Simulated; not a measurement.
# Ni2Ga4Nd2, PBE +U: a self-consistent calculation at fixed positions

Program: an electronic-structure code (development build), plane waves with its own PAW datasets. The cell matches entry 1523732 of the Crystallography Open Database, at 1.022 times its volume per atom.

## Input

Lengths are in Å, energies in eV and positions fractional. Keys for the starting density, mixing and convergence are left out.

```yaml
crystal:
  lattice:
    - [2.11110966, 8.84530775, 0.0]
    - [2.11110966, -8.84530775, 0.0]
    - [0.0, 0.0, -4.162794]
  atoms:
    - { symbol: Ni, position: [0.416, 0.584, 0.5], spin: 2.0 }
    - { symbol: Ni, position: [0.584, 0.416, 0.5], spin: 2.0 }
    - { symbol: Ga, position: [0.0, 0.0, 0.5] }
    - { symbol: Nd, position: [0.136, 0.864, 0.0], spin: 3.0 }
    - { symbol: Nd, position: [0.864, 0.136, 0.0], spin: 3.0 }
    - { symbol: Ga, position: [0.288, 0.712, 0.5] }
    - { symbol: Ga, position: [0.712, 0.288, 0.5] }
    - { symbol: Ga, position: [0.5, 0.5, 0.0] }
kpoints:
  mp_grid: { grid: [5, 5, 4], shift: [0.0, 0.0, 0.0] }
magnetization:
  spin_polarized: true
scf:
  occupations: { method: fermi_dirac }
hamiltonian:
  pseudopotentials: { kind: paw }
  xc: pbe
  hubbard:
    projectors: atomic
    sites:
      - { species: Nd, l: f, u: 5.67, j: 0.43 }
      - { species: Ni, l: d, u: 6.96, j: 0.69 }
basis:
  ecutwfc: 420
```

## Result

- Free energy: -41473.4019 eV per cell, -5184.1752 eV per atom (its zero depends on the PAW datasets)
- Energy extrapolated to zero smearing: -41473.3269 eV per cell
- Valence electrons: 116
- k-points at the start of the run: 51 (the crystal's symmetry wasn't imposed)
- Spin: collinear
- Total spin moment of the cell: about 6.3 μB

Electrons near each atom are the smooth valence density's integral over a sphere (radii in Å: Ni 1.38, Ga 1.40, Nd 1.40). The spheres may overlap, only waves up to 11 Å⁻¹ are summed, and the values aren't ionic charges. The spin moments are the program's own, from other spheres that don't overlap.

| Atom | Electrons | Spin moment, μB |
|---|---|---|
| Ni 1 | 17.89 | 0.01 |
| Ni 2 | 17.89 | 0.01 |
| Ga 3 | 12.18 | 0.00 |
| Nd 4 | 11.43 | 3.04 |
| Nd 5 | 11.43 | 3.04 |
| Ga 6 | 12.30 | 0.00 |
| Ga 7 | 12.30 | 0.00 |
| Ga 8 | 12.17 | 0.01 |

Long-wave Fourier components of the smooth valence density, as its integral over the cell times exp(-iG·r), in electrons:

| h k l | d, Å | Re | Im |
|---|---|---|---|
| 1 -1 0 | 8.845 | 16.4 | 0.00 |
| 2 -2 0 | 4.423 | -0.46 | 0.00 |
| 0 0 1 | 4.163 | -34.2 | 0.00 |
| 0 1 0 | 4.107 | -20.0 | 0.00 |
| 1 0 0 | 4.107 | -20.0 | 0.00 |
| 1 -1 1 | 3.767 | 0.95 | 0.00 |
| 1 -1 -1 | 3.767 | 0.96 | 0.00 |
| 2 -1 0 | 3.433 | 0.61 | 0.00 |
| 1 -2 0 | 3.433 | 0.61 | 0.00 |
| 2 -2 1 | 3.031 | -8.84 | 0.00 |
| 2 -2 -1 | 3.031 | -8.84 | 0.00 |
| 3 -3 0 | 2.948 | -6.76 | 0.00 |
| 1 0 1 | 2.924 | 17.9 | 0.00 |
| 1 0 -1 | 2.924 | 17.9 | 0.00 |

This state isn't known to be the ground state. An open f shell has many self-consistent states, and a run often ends in a higher one.
